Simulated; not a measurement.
# Sb2Se2Te, RPBE: a self-consistent calculation at fixed positions

Program: an electronic-structure code (development build), plane waves with its own PAW datasets. The cell is a crystal's, with a point defect. It was generated, and needn't be a real material.

## Input

Lengths are in Å, energies in eV and positions fractional. Keys for the starting density, mixing and convergence are left out.

```yaml
crystal:
  lattice:
    - [1.977157, 3.558795, -0.01186]
    - [-2.023851, 3.585754, 0.000735]
    - [-0.014551, -2.396874, 9.748378]
  atoms:
    - { symbol: Sb, position: [0.381957, 0.429882, 0.179023] }
    - { symbol: Se, position: [0.616383, 0.625465, 0.820599] }
    - { symbol: Te, position: [0.219932, 0.213713, 0.636439] }
    - { symbol: Se, position: [0.729174, 0.820477, 0.330257] }
    - { symbol: Sb, position: [0.956849, 0.02021, 0.984973] }
kpoints:
  mp_grid: { grid: [5, 5, 2], shift: [0.5, 0.0, 0.0] }
magnetization:
  spin_polarized: false
scf:
  occupations: { method: fermi_dirac }
  lower_state_search: "off"
hamiltonian:
  pseudopotentials: { kind: paw }
  xc: rpbe
basis:
  ecutwfc: 420
```

## Result

- Free energy: -30924.6022 eV per cell, -6184.9204 eV per atom (its zero depends on the PAW datasets)
- Energy extrapolated to zero smearing: -30924.5816 eV per cell
- Valence electrons: 78
- k-points at the start of the run: 26
- Spin: not polarised

Electrons near each atom are the smooth valence density's integral over a sphere (radii in Å: Sb 1.40, Se 1.40, Te 1.40). The spheres may overlap, only waves up to 11 Å⁻¹ are summed, and the values aren't ionic charges.

| Atom | Electrons |
|---|---|
| Sb 1 | 13.03 |
| Se 2 | 14.85 |
| Te 3 | 13.94 |
| Se 4 | 14.90 |
| Sb 5 | 13.11 |

Long-wave Fourier components of the smooth valence density, as the integral over the cell of the density times exp(-iG·r), in electrons:

| h k l | d, Å | Re | Im |
|---|---|---|---|
| 0 0 1 | 9.745 | 9.37 | 0.43 |
| 0 0 2 | 4.872 | -13.3 | 2.37 |
| 1 1 -1 | 3.547 | -1.74 | 0.65 |
| 0 1 0 | 3.487 | 0.06 | 3.36 |
| 1 1 0 | 3.467 | -6.74 | -1.83 |
| 1 0 0 | 3.444 | -6.01 | 5.23 |
| 0 1 -1 | 3.410 | -7.47 | 3.23 |
| 1 0 -1 | 3.382 | -2.67 | 1.84 |
| 0 0 3 | 3.248 | 8.67 | 8.11 |
| 1 1 -2 | 3.213 | 5.30 | 2.49 |
| 0 1 1 | 3.169 | 3.90 | 0.57 |
| 1 0 1 | 3.127 | 6.23 | 5.92 |
| 1 1 1 | 3.044 | 44.2 | 1.99 |
| 0 1 -2 | 3.005 | 41.7 | -11.3 |

This state isn't known to be the ground state.
